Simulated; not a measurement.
# Cr2Zr2F10, revPBE: a self-consistent calculation at fixed positions

Program: an electronic-structure code (development build), plane waves with its own PAW datasets. The cell is a known structure type with other elements put in, then strained and with its atoms displaced. It was generated, and needn't be a real material.

## Input

Lengths are in Å, energies in eV and positions fractional. Keys for the starting density, mixing and convergence are left out.

```yaml
crystal:
  lattice:
    - [4.449507, 3.171769, 0.033439]
    - [4.506252, -3.25165, 0.020859]
    - [3.167832, -0.041946, -6.698917]
  atoms:
    - { symbol: Cr, position: [0.025205, 0.980665, 0.98433] }
    - { symbol: Cr, position: [0.021869, 0.996311, 0.51688] }
    - { symbol: Zr, position: [0.50316, 0.507869, 0.749958] }
    - { symbol: Zr, position: [0.492015, 0.485369, 0.24898] }
    - { symbol: F, position: [0.899058, 0.12072, 0.733506] }
    - { symbol: F, position: [0.125654, 0.903829, 0.254499] }
    - { symbol: F, position: [0.745316, 0.316807, 0.052483] }
    - { symbol: F, position: [0.674206, 0.238134, 0.467152] }
    - { symbol: F, position: [0.256733, 0.678136, 0.985961] }
    - { symbol: F, position: [0.305251, 0.724076, 0.542101] }
    - { symbol: F, position: [0.293923, 0.204457, 0.890693] }
    - { symbol: F, position: [0.77638, 0.710023, 0.593471] }
    - { symbol: F, position: [0.716731, 0.790345, 0.093171] }
    - { symbol: F, position: [0.206884, 0.317717, 0.394348] }
kpoints:
  mp_grid: { grid: [4, 4, 3], shift: [0.0, 0.5, 0.0] }
magnetization:
  spin_polarized: false
scf:
  occupations: { method: fermi_dirac, width: 0.0544 }
  lower_state_search: "off"
hamiltonian:
  pseudopotentials: { kind: paw }
  xc: revpbe
basis:
  ecutwfc: 420
```

## Result

- Free energy: -23242.1447 eV per cell, -1660.1532 eV per atom (its zero depends on the PAW datasets)
- Energy extrapolated to zero smearing: -23242.0401 eV per cell
- Valence electrons: 122
- k-points at the start of the run: 24
- Spin: not polarised

Electrons near each atom are the smooth valence density's integral over a sphere (radii in Å: Cr 1.40, Zr 1.40, F 0.96). The spheres may overlap, only waves up to 11 Å⁻¹ are summed, and the values aren't ionic charges.

| Atom | Electrons |
|---|---|
| Cr 1 | 14.07 |
| Cr 2 | 14.28 |
| Zr 3 | 10.30 |
| Zr 4 | 10.51 |
| F 5 | 6.80 |
| F 6 | 6.73 |
| F 7 | 6.79 |
| F 8 | 6.77 |
| F 9 | 6.84 |
| F 10 | 6.84 |
| F 11 | 6.74 |
| F 12 | 6.75 |
| F 13 | 6.72 |
| F 14 | 6.79 |

Long-wave Fourier components of the smooth valence density, as its integral over the cell times exp(-iG·r), in electrons:

| h k l | d, Å | Re | Im |
|---|---|---|---|
| 0 0 1 | 6.718 | -0.88 | 1.49 |
| 0 1 0 | 5.073 | 9.27 | 0.91 |
| 1 0 0 | 5.002 | 9.65 | -4.58 |
| 0 1 1 | 4.695 | 2.31 | 4.57 |
| 1 0 1 | 4.620 | -3.94 | 1.56 |
| 1 1 1 | 4.390 | 1.84 | 0.37 |
| 1 1 0 | 4.059 | 47.1 | -0.18 |
| 0 1 -1 | 3.611 | -0.93 | -1.11 |
| 1 0 -1 | 3.594 | 1.90 | -2.41 |
| 1 1 2 | 3.382 | 2.08 | -2.55 |
| 0 0 2 | 3.359 | 22.4 | -3.64 |
| 0 1 2 | 3.225 | 38.4 | 4.99 |
| 1 -1 0 | 3.211 | 33.1 | -2.80 |
| 1 0 2 | 3.194 | 40.0 | -1.54 |

This state isn't known to be the ground state.
